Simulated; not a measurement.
# SbPtCa3, r2SCAN: a self-consistent calculation at fixed positions

Program: an electronic-structure code (development build), plane waves with its own PAW datasets. The cell is a known structure type with other elements put in, at an estimated volume. It was generated, and needn't be a real material.

## Input

Lengths are in Å, energies in eV and positions fractional. Keys for the starting density, mixing and convergence are left out.

```yaml
crystal:
  lattice:
    - [4.979979, 0.0, 0.0]
    - [0.0, 4.979979, 0.0]
    - [0.0, 0.0, 4.979979]
  atoms:
    - { symbol: Sb, position: [0.5, 0.5, 0.5] }
    - { symbol: Pt, position: [0.0, 0.0, 0.0] }
    - { symbol: Ca, position: [0.0, 0.5, 0.5] }
    - { symbol: Ca, position: [0.5, 0.0, 0.5] }
    - { symbol: Ca, position: [0.5, 0.5, 0.0] }
kpoints:
  mp_grid: { grid: [4, 4, 4], shift: [0.5, 0.5, 0.5] }
magnetization:
  spin_polarized: false
scf:
  occupations: { method: fermi_dirac }
  lower_state_search: "off"
hamiltonian:
  pseudopotentials: { kind: paw }
  xc: r2scan
basis:
  ecutwfc: 500
```

## Result

- Free energy: -24497.5131 eV per cell, -4899.5026 eV per atom (its zero depends on the PAW datasets)
- Energy extrapolated to zero smearing: -24497.4666 eV per cell
- Valence electrons: 63
- k-points at the start of the run: 4
- Spin: not polarised

Electrons near each atom are the smooth valence density's integral over a sphere (radii in Å: Sb 1.40, Pt 1.40, Ca 1.40). The spheres may overlap, only waves up to 11 Å⁻¹ are summed, and the values aren't ionic charges.

| Atom | Electrons |
|---|---|
| Sb 1 | 14.11 |
| Pt 2 | 16.79 |
| Ca 3 | 8.81 |
| Ca 4 | 8.81 |
| Ca 5 | 8.81 |

Long-wave Fourier components of the smooth valence density, as its integral over the cell times exp(-iG·r), in electrons:

| h k l | d, Å | Re | Im |
|---|---|---|---|
| 0 0 1 | 4.980 | -5.01 | 0.00 |
| 0 1 0 | 4.980 | -5.01 | 0.00 |
| 1 0 0 | 4.980 | -5.01 | 0.00 |
| 0 1 1 | 3.521 | 16.4 | 0.00 |
| 0 1 -1 | 3.521 | 16.4 | 0.00 |
| 1 0 1 | 3.521 | 16.4 | 0.00 |
| 1 0 -1 | 3.521 | 16.4 | 0.00 |
| 1 1 0 | 3.521 | 16.4 | 0.00 |
| 1 -1 0 | 3.521 | 16.4 | 0.00 |
| 1 1 1 | 2.875 | 18.1 | 0.00 |
| 1 1 -1 | 2.875 | 18.1 | 0.00 |
| 1 -1 1 | 2.875 | 18.1 | 0.00 |
| 1 -1 -1 | 2.875 | 18.1 | 0.00 |
| 0 0 2 | 2.490 | 30.5 | 0.00 |

This state isn't known to be the ground state.
